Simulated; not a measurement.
# Ta6Mg2C4, r2SCAN: a self-consistent calculation at fixed positions

Program: an electronic-structure code (development build), plane waves with its own PAW datasets. The cell is a known structure type with other elements put in, at an estimated volume. It was generated, and needn't be a real material.

## Input

Lengths are in Å, energies in eV and positions fractional. Keys for the starting density, mixing and convergence are left out.

```yaml
crystal:
  lattice:
    - [1.563781, 2.708546, 0.0]
    - [-1.563781, 2.708546, 0.0]
    - [0.0, 0.0, 19.368229]
  atoms:
    - { symbol: Ta, position: [0.3333, 0.3334, 0.13418] }
    - { symbol: Ta, position: [0.6666, 0.6667, 0.63418] }
    - { symbol: Ta, position: [0.3333, 0.3334, 0.36582] }
    - { symbol: Ta, position: [0.6667, 0.6667, 0.86582] }
    - { symbol: Ta, position: [0.0, 0.0, 0.5] }
    - { symbol: Ta, position: [0.0, 0.0, 0.0] }
    - { symbol: Mg, position: [0.0, 0.0, 0.75] }
    - { symbol: Mg, position: [0.0, 0.0, 0.25] }
    - { symbol: C, position: [0.6667, 0.6666, 0.0683] }
    - { symbol: C, position: [0.3334, 0.3333, 0.5683] }
    - { symbol: C, position: [0.6667, 0.6666, 0.4317] }
    - { symbol: C, position: [0.3333, 0.3333, 0.9317] }
kpoints:
  mp_grid: { grid: [7, 7, 1], shift: [0.0, 0.0, 0.0] }
magnetization:
  spin_polarized: false
scf:
  occupations: { method: fermi_dirac }
  lower_state_search: "off"
hamiltonian:
  pseudopotentials: { kind: paw }
  xc: r2scan
basis:
  ecutwfc: 500
```

## Result

- Free energy: -64530.5079 eV per cell, -5377.5423 eV per atom (its zero depends on the PAW datasets)
- Energy extrapolated to zero smearing: -64530.4257 eV per cell
- Valence electrons: 114
- k-points at the start of the run: 16
- Spin: not polarised

Electrons near each atom are the smooth valence density's integral over a sphere (radii in Å: Ta 1.40, Mg 1.40, C 1.06). The spheres may overlap, only waves up to 11 Å⁻¹ are summed, and the values aren't ionic charges.

| Atom | Electrons |
|---|---|
| Ta 1 | 11.34 |
| Ta 2 | 11.34 |
| Ta 3 | 11.34 |
| Ta 4 | 11.34 |
| Ta 5 | 11.54 |
| Ta 6 | 11.54 |
| Mg 7 | 9.31 |
| Mg 8 | 9.31 |
| C 9 | 4.09 |
| C 10 | 4.09 |
| C 11 | 4.09 |
| C 12 | 4.09 |

Long-wave Fourier components of the smooth valence density, as its integral over the cell times exp(-iG·r), in electrons:

| h k l | d, Å | Re | Im |
|---|---|---|---|
| 0 0 2 | 9.684 | 9.25 | 0.00 |
| 0 0 4 | 4.842 | -3.43 | 0.00 |
| 0 0 6 | 3.228 | 0.46 | 0.00 |
| 0 1 0 | 2.708 | 9.43 | 0.00 |
| 1 0 0 | 2.708 | 9.43 | 0.00 |
| 1 1 0 | 2.708 | 9.43 | 0.00 |
| 0 1 1 | 2.682 | -11.5 | 0.01 |
| 0 1 -1 | 2.682 | 11.5 | -0.01 |
| 1 1 1 | 2.682 | 11.5 | 0.00 |
| 1 1 -1 | 2.682 | -11.5 | 0.00 |
| 1 0 1 | 2.682 | -11.5 | 0.00 |
| 1 0 -1 | 2.682 | 11.5 | 0.00 |
| 0 1 2 | 2.608 | -3.89 | 0.00 |
| 0 1 -2 | 2.608 | -3.89 | 0.00 |

This state isn't known to be the ground state.
